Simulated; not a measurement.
# Li2Au2Sn2, a composed functional: a self-consistent calculation at fixed positions

Program: an electronic-structure code (development build), plane waves with its own PAW datasets. The cell is disordered. It was generated, and needn't be a real material.

## Input

Lengths are in Å, energies in eV and positions fractional. Keys for the starting density, mixing and convergence are left out.

```yaml
crystal:
  lattice:
    - [4.888409, 0.218728, 0.368669]
    - [-0.742589, 4.928379, 0.320913]
    - [-0.522402, -0.151787, 4.943312]
  atoms:
    - { symbol: Li, position: [0.200228, 0.563225, 0.320069] }
    - { symbol: Li, position: [0.639291, 0.814927, 0.567648] }
    - { symbol: Au, position: [0.935123, 0.450478, 0.840335] }
    - { symbol: Au, position: [0.675427, 0.33014, 0.351168] }
    - { symbol: Sn, position: [0.888318, 0.932928, 0.07661] }
    - { symbol: Sn, position: [0.164961, 0.057237, 0.56831] }
kpoints:
  mp_grid: { grid: [4, 4, 4], shift: [0.0, 0.5, 0.5] }
magnetization:
  spin_polarized: false
scf:
  occupations: { method: fermi_dirac }
  lower_state_search: "off"
hamiltonian:
  pseudopotentials: { kind: paw }
  xc: { exchange: r2scan, correlation: pbesol }
basis:
  ecutwfc: 500
```

## Result

- Free energy: -38861.9863 eV per cell, -6476.9977 eV per atom (its zero depends on the PAW datasets)
- Energy extrapolated to zero smearing: -38861.9627 eV per cell
- Valence electrons: 72
- k-points at the start of the run: 32
- Spin: not polarised

Electrons near each atom are the smooth valence density's integral over a sphere (radii in Å: Li 1.40, Au 1.40, Sn 1.40). The spheres may overlap, only waves up to 11 Å⁻¹ are summed, and the values aren't ionic charges.

| Atom | Electrons |
|---|---|
| Li 1 | 2.85 |
| Li 2 | 2.88 |
| Au 3 | 17.92 |
| Au 4 | 17.92 |
| Sn 5 | 12.36 |
| Sn 6 | 12.33 |

Long-wave Fourier components of the smooth valence density, as its integral over the cell times exp(-iG·r), in electrons:

| h k l | d, Å | Re | Im |
|---|---|---|---|
| 0 0 1 | 4.965 | -4.31 | -1.08 |
| 0 1 0 | 4.964 | -3.31 | -14.9 |
| 1 0 0 | 4.881 | 20.5 | 17.4 |
| 1 -1 0 | 3.664 | -5.20 | -12.6 |
| 0 1 1 | 3.595 | -6.28 | 5.25 |
| 1 0 -1 | 3.528 | 4.14 | -4.99 |
| 1 0 1 | 3.436 | 21.4 | 20.1 |
| 0 1 -1 | 3.432 | -0.43 | 12.6 |
| 1 1 0 | 3.322 | 6.78 | -8.11 |
| 1 -1 -1 | 3.028 | 1.69 | 14.0 |
| 1 -1 1 | 2.875 | -4.35 | 5.43 |
| 1 1 1 | 2.778 | 6.09 | -8.52 |
| 1 1 -1 | 2.744 | -21.3 | 26.1 |
| 0 0 2 | 2.483 | 1.50 | 7.38 |

This state isn't known to be the ground state.
